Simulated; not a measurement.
# Cd2K3F7, a composed functional: a self-consistent calculation at fixed positions

Program: an electronic-structure code (development build), plane waves with its own PAW datasets. The cell is a known structure type with other elements put in, at an estimated volume, with no exact symmetry. It was generated, and needn't be a real material.

## Input

Lengths are in Å, energies in eV and positions fractional. Keys for the starting density, mixing and convergence are left out.

```yaml
crystal:
  lattice:
    - [0.16192432, 4.25352161, -0.02190523]
    - [4.24346404, 0.16192432, -0.01884836]
    - [2.25191376, 2.26492618, -11.08025487]
  atoms:
    - { symbol: Cd, position: [0.098063, 0.087831, 0.811413] }
    - { symbol: Cd, position: [0.900134, 0.912994, 0.185697] }
    - { symbol: K, position: [0.496302, 0.513645, 0.99807] }
    - { symbol: F, position: [0.990769, 0.986284, 0.996274] }
    - { symbol: F, position: [0.18748, 0.190161, 0.626301] }
    - { symbol: F, position: [0.809769, 0.797332, 0.377515] }
    - { symbol: K, position: [0.310615, 0.313651, 0.375333] }
    - { symbol: K, position: [0.683326, 0.685505, 0.619948] }
    - { symbol: F, position: [0.609598, 0.097057, 0.81279] }
    - { symbol: F, position: [0.088711, 0.585178, 0.812713] }
    - { symbol: F, position: [0.417579, 0.912449, 0.186568] }
    - { symbol: F, position: [0.900719, 0.41038, 0.18631] }
kpoints:
  mp_grid: { grid: [4, 4, 2], shift: [0.5, 0.5, 0.5] }
magnetization:
  spin_polarized: false
scf:
  occupations: { method: fermi_dirac }
  lower_state_search: "off"
hamiltonian:
  pseudopotentials: { kind: paw }
  xc: { exchange: { pbe: 0.61, rpbe: 0.39 }, correlation: pbe }
basis:
  ecutwfc: 420
```

## Result

- Free energy: -26806.7026 eV per cell, -2233.8919 eV per atom (its zero depends on the PAW datasets)
- Energy extrapolated to zero smearing: -26806.7026 eV per cell
- Valence electrons: 116
- k-points at the start of the run: 16
- Spin: not polarised

Electrons near each atom are the smooth valence density's integral over a sphere (radii in Å: Cd 1.40, K 1.40, F 0.96). The spheres may overlap, only waves up to 11 Å⁻¹ are summed, and the values aren't ionic charges.

| Atom | Electrons |
|---|---|
| Cd 1 | 19.13 |
| Cd 2 | 19.04 |
| K 3 | 7.81 |
| F 4 | 6.76 |
| F 5 | 6.72 |
| F 6 | 6.70 |
| K 7 | 7.81 |
| K 8 | 7.81 |
| F 9 | 6.74 |
| F 10 | 6.74 |
| F 11 | 6.74 |
| F 12 | 6.74 |

Long-wave Fourier components of the smooth valence density, as its integral over the cell times exp(-iG·r), in electrons:

| h k l | d, Å | Re | Im |
|---|---|---|---|
| 0 0 1 | 11.059 | 19.0 | 0.38 |
| 0 0 2 | 5.530 | -28.7 | -0.02 |
| 1 0 1 | 4.176 | 27.2 | 1.77 |
| 0 1 1 | 4.165 | 26.7 | 0.93 |
| 1 0 0 | 4.160 | 25.6 | 1.53 |
| 0 1 0 | 4.152 | 26.0 | 0.71 |
| 1 0 2 | 3.694 | -5.36 | 0.69 |
| 0 0 3 | 3.686 | -22.0 | -0.25 |
| 0 1 2 | 3.685 | -7.24 | 1.36 |
| 1 0 -1 | 3.663 | -6.81 | -0.31 |
| 0 1 -1 | 3.659 | -4.89 | 0.41 |
| 1 1 1 | 3.118 | 37.7 | 2.50 |
| 1 0 3 | 3.078 | -25.6 | -2.69 |
| 0 1 3 | 3.072 | -26.1 | 0.56 |

This state isn't known to be the ground state.
